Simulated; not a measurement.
# Pt2O4, a composed functional: a self-consistent calculation at fixed positions

Program: an electronic-structure code (development build), plane waves with its own PAW datasets. The cell is strained, with displaced atoms. It was generated, and needn't be a real material.

## Input

Lengths are in Å, energies in eV and positions fractional. Keys for the starting density, mixing and convergence are left out.

```yaml
crystal:
  lattice:
    - [4.46903, 0.108567, -0.013603]
    - [0.109802, 4.572076, 0.044366]
    - [-0.009515, 0.030685, 3.123894]
  atoms:
    - { symbol: Pt, position: [0.02692, 0.991273, 0.990541] }
    - { symbol: Pt, position: [0.521613, 0.50764, 0.500118] }
    - { symbol: O, position: [0.302669, 0.314536, 0.030014] }
    - { symbol: O, position: [0.691496, 0.692388, 0.00178] }
    - { symbol: O, position: [0.797313, 0.189441, 0.518243] }
    - { symbol: O, position: [0.211963, 0.810669, 0.495243] }
kpoints:
  mp_grid: { grid: [4, 4, 6], shift: [0.5, 0.5, 0.5] }
magnetization:
  spin_polarized: false
scf:
  occupations: { method: fermi_dirac }
  lower_state_search: "off"
hamiltonian:
  pseudopotentials: { kind: paw }
  xc: { exchange: { rpbe: 0.61, b88: 0.39 }, correlation: pbe }
basis:
  ecutwfc: 420
```

## Result

- Free energy: -27361.8949 eV per cell, -4560.3158 eV per atom (its zero depends on the PAW datasets)
- Energy extrapolated to zero smearing: -27361.8559 eV per cell
- Valence electrons: 60
- k-points at the start of the run: 48
- Spin: not polarised

Electrons near each atom are the smooth valence density's integral over a sphere (radii in Å: Pt 1.40, O 0.95). The spheres may overlap, only waves up to 11 Å⁻¹ are summed, and the values aren't ionic charges.

| Atom | Electrons |
|---|---|
| Pt 1 | 17.57 |
| Pt 2 | 17.87 |
| O 3 | 5.71 |
| O 4 | 5.76 |
| O 5 | 5.79 |
| O 6 | 5.86 |

Long-wave Fourier components of the smooth valence density, as the integral over the cell of the density times exp(-iG·r), in electrons:

| h k l | d, Å | Re | Im |
|---|---|---|---|
| 0 1 0 | 4.567 | -0.02 | 1.51 |
| 1 0 0 | 4.465 | -0.88 | -0.60 |
| 1 1 0 | 3.273 | 24.8 | -3.61 |
| 0 0 1 | 3.123 | -0.03 | 0.15 |
| 1 -1 0 | 3.118 | 23.4 | -2.81 |
| 0 1 1 | 2.602 | 12.4 | 1.14 |
| 1 0 -1 | 2.568 | 14.4 | -3.54 |
| 0 1 -1 | 2.555 | 12.4 | -0.78 |
| 1 0 1 | 2.551 | 12.1 | -1.79 |
| 0 2 0 | 2.284 | 5.63 | 0.34 |
| 1 1 1 | 2.270 | -11.6 | 1.99 |
| 1 1 -1 | 2.249 | -12.3 | -0.57 |
| 2 0 0 | 2.232 | 3.46 | -4.47 |
| 1 -1 -1 | 2.227 | 12.2 | -0.43 |

This state isn't known to be the ground state.
